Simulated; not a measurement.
# O2Na5SNi, r2SCAN +U: a self-consistent calculation at fixed positions

Program: an electronic-structure code (development build), plane waves with its own PAW datasets. The cell matches entry 1534550 of the Crystallography Open Database, at 1.004 times its volume per atom.

## Input

Lengths are in Å, energies in eV and positions fractional. Keys for the starting density, mixing and convergence are left out.

```yaml
crystal:
  lattice:
    - [4.587822, 0.0, 0.0]
    - [0.0, 4.587822, 0.0]
    - [0.0, 0.0, 8.151934]
  atoms:
    - { symbol: O, position: [0.0, 0.0, 0.2191], spin: 0.0 }
    - { symbol: O, position: [0.0, 0.0, 0.7809], spin: 0.0 }
    - { symbol: Na, position: [0.0, 0.5, 0.2575], spin: 0.0 }
    - { symbol: Na, position: [0.5, 0.0, 0.2575], spin: 0.0 }
    - { symbol: Na, position: [0.0, 0.5, 0.7425], spin: 0.0 }
    - { symbol: Na, position: [0.5, 0.0, 0.7425], spin: 0.0 }
    - { symbol: S, position: [0.5, 0.5, 0.5], spin: 0.0 }
    - { symbol: Na, position: [0.0, 0.0, 0.5], spin: 0.0 }
    - { symbol: Ni, position: [0.0, 0.0, 0.0], spin: 2.0 }
kpoints:
  mp_grid: { grid: [4, 4, 3], shift: [0.5, 0.5, 0.0] }
magnetization:
  spin_polarized: true
scf:
  occupations: { method: methfessel_paxton, width: 0.0225 }
hamiltonian:
  pseudopotentials: { kind: paw }
  xc: r2scan
  hubbard:
    projectors: all-electron-ortho-atomic
    sites:
      - { species: Ni, l: d, u_eff: 5.89 }
      - { species: O, l: p, u_eff: 0.0 }
    v: [{ species: [Ni, O], l: [d, p], v: 0.43, r_cut: 2.143 }]
basis:
  ecutwfc: 500
```

## Result

- Free energy: -15335.8401 eV per cell, -1703.9822 eV per atom (its zero depends on the PAW datasets)
- Energy extrapolated to zero smearing: -15335.8401 eV per cell
- Valence electrons: 81
- k-points at the start of the run: 24 (the crystal's symmetry wasn't imposed)
- Spin: collinear
- Total spin moment of the cell: about 1.0 μB

Electrons near each atom are the smooth valence density's integral over a sphere (radii in Å: O 0.95, Na 1.40, S 1.32, Ni 1.38). The spheres may overlap, only waves up to 11 Å⁻¹ are summed, and the values aren't ionic charges. The spin moments are the program's own, from other spheres that don't overlap.

| Atom | Electrons | Spin moment, μB |
|---|---|---|
| O 1 | 5.71 | 0.03 |
| O 2 | 5.71 | 0.03 |
| Na 3 | 8.36 | 0.00 |
| Na 4 | 8.36 | 0.00 |
| Na 5 | 8.36 | 0.00 |
| Na 6 | 8.36 | 0.00 |
| S 7 | 5.26 | 0.00 |
| Na 8 | 8.35 | 0.00 |
| Ni 9 | 18.17 | 0.93 |

Long-wave Fourier components of the smooth valence density, as its integral over the cell times exp(-iG·r), in electrons:

| h k l | d, Å | Re | Im |
|---|---|---|---|
| 0 0 1 | 8.152 | 3.84 | 0.00 |
| 0 1 0 | 4.588 | 30.1 | 0.00 |
| 1 0 0 | 4.588 | 30.1 | 0.00 |
| 0 0 2 | 4.076 | -12.7 | 0.00 |
| 0 1 1 | 3.998 | 13.9 | 0.00 |
| 0 1 -1 | 3.998 | 13.9 | 0.00 |
| 1 0 1 | 3.998 | 13.9 | 0.00 |
| 1 0 -1 | 3.998 | 13.9 | 0.00 |
| 1 1 0 | 3.244 | 5.98 | 0.00 |
| 1 -1 0 | 3.244 | 6.16 | 0.00 |
| 0 1 2 | 3.047 | 8.97 | 0.00 |
| 0 1 -2 | 3.047 | 8.97 | 0.00 |
| 1 0 2 | 3.047 | 8.97 | 0.00 |
| 1 0 -2 | 3.047 | 8.97 | 0.00 |

This state isn't known to be the ground state.
